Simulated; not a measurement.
# S4GeHgCu2, PBE +U: a self-consistent calculation at fixed positions

Program: an electronic-structure code (development build), plane waves with its own PAW datasets. The cell is a slab in vacuum. It was generated, and needn't be a real material.

## Input

Lengths are in Å, energies in eV and positions fractional. Keys for the starting density, mixing and convergence are left out.

```yaml
crystal:
  lattice:
    - [5.650388, 0.0, 0.0]
    - [2.796181, 6.001382, 0.0]
    - [0.0, 0.0, 21.3803844]
  atoms:
    - { symbol: S, position: [0.300941, 0.944882, 0.49701296] }
    - { symbol: S, position: [0.954009, 0.614504, 0.54147207] }
    - { symbol: S, position: [0.666696, 0.168757, 0.60243933] }
    - { symbol: S, position: [0.554884, 0.385388, 0.42313941] }
    - { symbol: Ge, position: [0.380496, 0.256477, 0.52478342] }
    - { symbol: Hg, position: [0.944346, 0.023985, 0.39756067] }
    - { symbol: Cu, position: [0.076095, 0.803923, 0.57802982] }
    - { symbol: Cu, position: [0.619057, 0.682706, 0.45728729] }
kpoints:
  mp_grid: { grid: [4, 3, 1], shift: [0.0, 0.5, 0.0] }
magnetization:
  spin_polarized: false
scf:
  occupations: { method: cold, width: 0.0654 }
  lower_state_search: "off"
hamiltonian:
  pseudopotentials: { kind: paw }
  xc: pbe
  hubbard:
    projectors: all-electron-ortho-atomic
    sites: [{ species: Cu, l: d, u_eff: 1.47 }]
efield:
  axis: 3
  dipole_correction: true
  amplitude: 0.002
basis:
  ecutwfc: 420
```

## Result

- Free energy: -34964.3492 eV per cell, -4370.5437 eV per atom (its zero depends on the PAW datasets)
- Energy extrapolated to zero smearing: -34964.3492 eV per cell
- Valence electrons: 96
- k-points at the start of the run: 7
- Spin: not polarised

Electrons near each atom are the smooth valence density's integral over a sphere (radii in Å: S 1.32, Ge 1.40, Hg 1.40, Cu 1.40). The spheres may overlap, only waves up to 11 Å⁻¹ are summed, and the values aren't ionic charges.

| Atom | Electrons |
|---|---|
| S 1 | 5.40 |
| S 2 | 5.69 |
| S 3 | 5.19 |
| S 4 | 5.18 |
| Ge 5 | 12.80 |
| Hg 6 | 18.45 |
| Cu 7 | 18.84 |
| Cu 8 | 18.64 |

Eigenvalues of the Hubbard occupation matrices (for one spin):

- Cu 7 3d: 0.95 0.95 0.97 0.99 1.00
- Cu 8 3d: 0.93 0.97 0.98 0.99 0.99

Long-wave Fourier components of the smooth valence density, as its integral over the cell times exp(-iG·r), in electrons:

| h k l | d, Å | Re | Im |
|---|---|---|---|
| 0 0 1 | 21.380 | -85.9 | -3.58 |
| 0 0 2 | 10.690 | 59.6 | 4.95 |
| 0 0 3 | 7.127 | -26.9 | -3.25 |
| 0 1 0 | 6.001 | 14.9 | 14.8 |
| 0 1 1 | 5.778 | -13.9 | -17.7 |
| 0 1 -1 | 5.778 | -8.12 | -10.5 |
| 0 0 4 | 5.345 | -1.42 | -0.53 |
| 0 1 2 | 5.233 | 5.53 | 16.4 |
| 0 1 -2 | 5.233 | -2.94 | 7.07 |
| 1 0 0 | 5.122 | 5.90 | 3.98 |
| 1 1 0 | 5.103 | 18.1 | 10.8 |
| 1 0 1 | 4.981 | 6.85 | -0.91 |
| 1 0 -1 | 4.981 | -11.6 | -3.85 |
| 1 1 1 | 4.963 | -24.0 | -13.4 |

This state isn't known to be the ground state.
